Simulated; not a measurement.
# Pb4As2O6Cl4, r2SCAN: a self-consistent calculation at fixed positions

Program: an electronic-structure code (development build), plane waves with its own PAW datasets. The cell is strained, with displaced atoms. It was generated, and needn't be a real material.

## Input

Lengths are in Å, energies in eV and positions fractional. Keys for the starting density, mixing and convergence are left out.

```yaml
crystal:
  lattice:
    - [6.369014, 0.081468, 0.025484]
    - [0.07022, 5.517678, 0.031871]
    - [-0.074251, 0.052181, 9.382033]
  atoms:
    - { symbol: Pb, position: [0.277615, 0.259639, 0.443196] }
    - { symbol: Pb, position: [0.720836, 0.724077, 0.557331] }
    - { symbol: Pb, position: [0.534532, 0.239325, 0.837114] }
    - { symbol: Pb, position: [0.46237, 0.757002, 0.17137] }
    - { symbol: As, position: [0.778931, 0.244078, 0.315982] }
    - { symbol: As, position: [0.2124, 0.735262, 0.684861] }
    - { symbol: O, position: [0.73428, 0.247922, 0.126612] }
    - { symbol: O, position: [0.25834, 0.74941, 0.876927] }
    - { symbol: O, position: [0.599238, 0.005259, 0.352452] }
    - { symbol: O, position: [0.396481, 0.519174, 0.647549] }
    - { symbol: O, position: [0.388993, 0.99929, 0.644433] }
    - { symbol: O, position: [0.592867, 0.487902, 0.356151] }
    - { symbol: Cl, position: [0.242395, 0.236273, 0.090267] }
    - { symbol: Cl, position: [0.779733, 0.751114, 0.902482] }
    - { symbol: Cl, position: [0.886735, 0.23926, 0.667319] }
    - { symbol: Cl, position: [0.118077, 0.749218, 0.332707] }
kpoints:
  mp_grid: { grid: [3, 3, 2], shift: [0.0, 0.5, 0.0] }
magnetization:
  spin_polarized: false
scf:
  occupations: { method: cold, width: 0.0109 }
  lower_state_search: "off"
hamiltonian:
  pseudopotentials: { kind: paw }
  xc: r2scan
basis:
  ecutwfc: 500
```

## Result

- Free energy: -65160.0157 eV per cell, -4072.5010 eV per atom (its zero depends on the PAW datasets)
- Energy extrapolated to zero smearing: -65160.0157 eV per cell
- Valence electrons: 150
- k-points at the start of the run: 10
- Spin: not polarised

Electrons near each atom are the smooth valence density's integral over a sphere (radii in Å: Pb 1.40, As 1.40, O 0.95, Cl 1.28). The spheres may overlap, only waves up to 11 Å⁻¹ are summed, and the values aren't ionic charges.

| Atom | Electrons |
|---|---|
| Pb 1 | 11.78 |
| Pb 2 | 11.77 |
| Pb 3 | 11.73 |
| Pb 4 | 11.78 |
| As 5 | 15.04 |
| As 6 | 15.13 |
| O 7 | 5.54 |
| O 8 | 5.51 |
| O 9 | 5.72 |
| O 10 | 5.80 |
| O 11 | 5.65 |
| O 12 | 5.72 |
| Cl 13 | 6.12 |
| Cl 14 | 6.10 |
| Cl 15 | 6.22 |
| Cl 16 | 6.23 |

Long-wave Fourier components of the smooth valence density, as its integral over the cell times exp(-iG·r), in electrons:

| h k l | d, Å | Re | Im |
|---|---|---|---|
| 0 0 1 | 9.382 | -24.0 | -0.09 |
| 1 0 0 | 6.367 | -29.9 | -0.99 |
| 0 1 0 | 5.516 | -0.90 | -0.04 |
| 1 0 -1 | 5.279 | -18.3 | -1.88 |
| 1 0 1 | 5.258 | 14.5 | 1.99 |
| 0 1 1 | 4.779 | -13.9 | -2.03 |
| 0 1 -1 | 4.732 | 20.3 | 1.34 |
| 0 0 2 | 4.691 | -18.1 | 0.73 |
| 1 1 0 | 4.223 | 15.7 | 1.77 |
| 1 -1 0 | 4.117 | -16.4 | -0.88 |
| 1 1 1 | 3.860 | -6.97 | 0.42 |
| 1 1 -1 | 3.842 | 17.0 | 1.70 |
| 1 -1 -1 | 3.786 | -18.7 | -1.42 |
| 1 0 -2 | 3.784 | 17.0 | 0.31 |

This state isn't known to be the ground state.
